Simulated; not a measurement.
# Fe2Li2As2, r2SCANh: a self-consistent calculation at fixed positions

Program: an electronic-structure code (development build), plane waves with its own PAW datasets. The cell is strained, with displaced atoms. It was generated, and needn't be a real material.

## Input

Lengths are in Å, energies in eV and positions fractional. Keys for the starting density, mixing and convergence are left out.

```yaml
crystal:
  lattice:
    - [3.78775, -0.041037, -0.08294]
    - [-0.041037, 3.655991, 0.086656]
    - [-0.139456, 0.145705, 6.295205]
  atoms:
    - { symbol: Fe, position: [0.972224, 0.951934, 0.990257] }
    - { symbol: Fe, position: [0.449186, 0.464918, 0.046206] }
    - { symbol: Li, position: [0.528295, 0.019671, 0.705877] }
    - { symbol: Li, position: [0.048833, 0.545722, 0.226191] }
    - { symbol: As, position: [0.471247, 0.006802, 0.286861] }
    - { symbol: As, position: [0.016749, 0.501146, 0.762494] }
kpoints:
  mp_grid: { grid: [3, 3, 2], shift: [0, 0, 0] }
magnetization:
  spin_polarized: false
scf:
  occupations: { method: fermi_dirac }
hamiltonian:
  pseudopotentials: { kind: paw }
  xc: r2scanh
basis:
  ecutwfc: 500
```

## Result

The hybrid ran on the mesh above. Its free energy and density were then corrected to a 5×5×3 mesh, by adding the change that an r2SCAN run showed between the two meshes.

- Free energy: -19106.2832 eV per cell, -3184.3805 eV per atom (its zero depends on the PAW datasets)
- Valence electrons: 68
- k-points at the start of the run: 10
- Spin: not polarised

Electrons near each atom are the smooth valence density's integral over a sphere (radii in Å: Fe 1.40, Li 1.40, As 1.40). The spheres may overlap, only waves up to 11 Å⁻¹ are summed, and the values aren't ionic charges.

| Atom | Electrons |
|---|---|
| Fe 1 | 16.04 |
| Fe 2 | 16.14 |
| Li 3 | 2.99 |
| Li 4 | 4.01 |
| As 5 | 14.29 |
| As 6 | 14.32 |

Long-wave Fourier components of the smooth valence density, as its integral over the cell times exp(-iG·r), in electrons:

| h k l | d, Å | Re | Im |
|---|---|---|---|
| 0 0 1 | 6.286 | 26.5 | -3.10 |
| 1 0 0 | 3.784 | 0.53 | -5.38 |
| 0 1 0 | 3.652 | -0.24 | 0.96 |
| 1 0 -1 | 3.306 | 7.98 | -22.6 |
| 0 1 1 | 3.223 | -4.58 | -11.6 |
| 1 0 1 | 3.182 | 1.99 | 19.3 |
| 0 0 2 | 3.143 | -1.45 | -0.40 |
| 0 1 -1 | 3.097 | -3.11 | 13.9 |
| 1 -1 0 | 2.655 | -0.58 | -1.30 |
| 1 1 0 | 2.602 | -2.81 | 11.5 |
| 1 -1 -1 | 2.504 | 23.7 | 2.77 |
| 1 0 -2 | 2.471 | 2.06 | -2.75 |
| 0 1 2 | 2.438 | 0.83 | 9.86 |
| 1 1 1 | 2.406 | 17.9 | 7.52 |

This state isn't known to be the ground state.
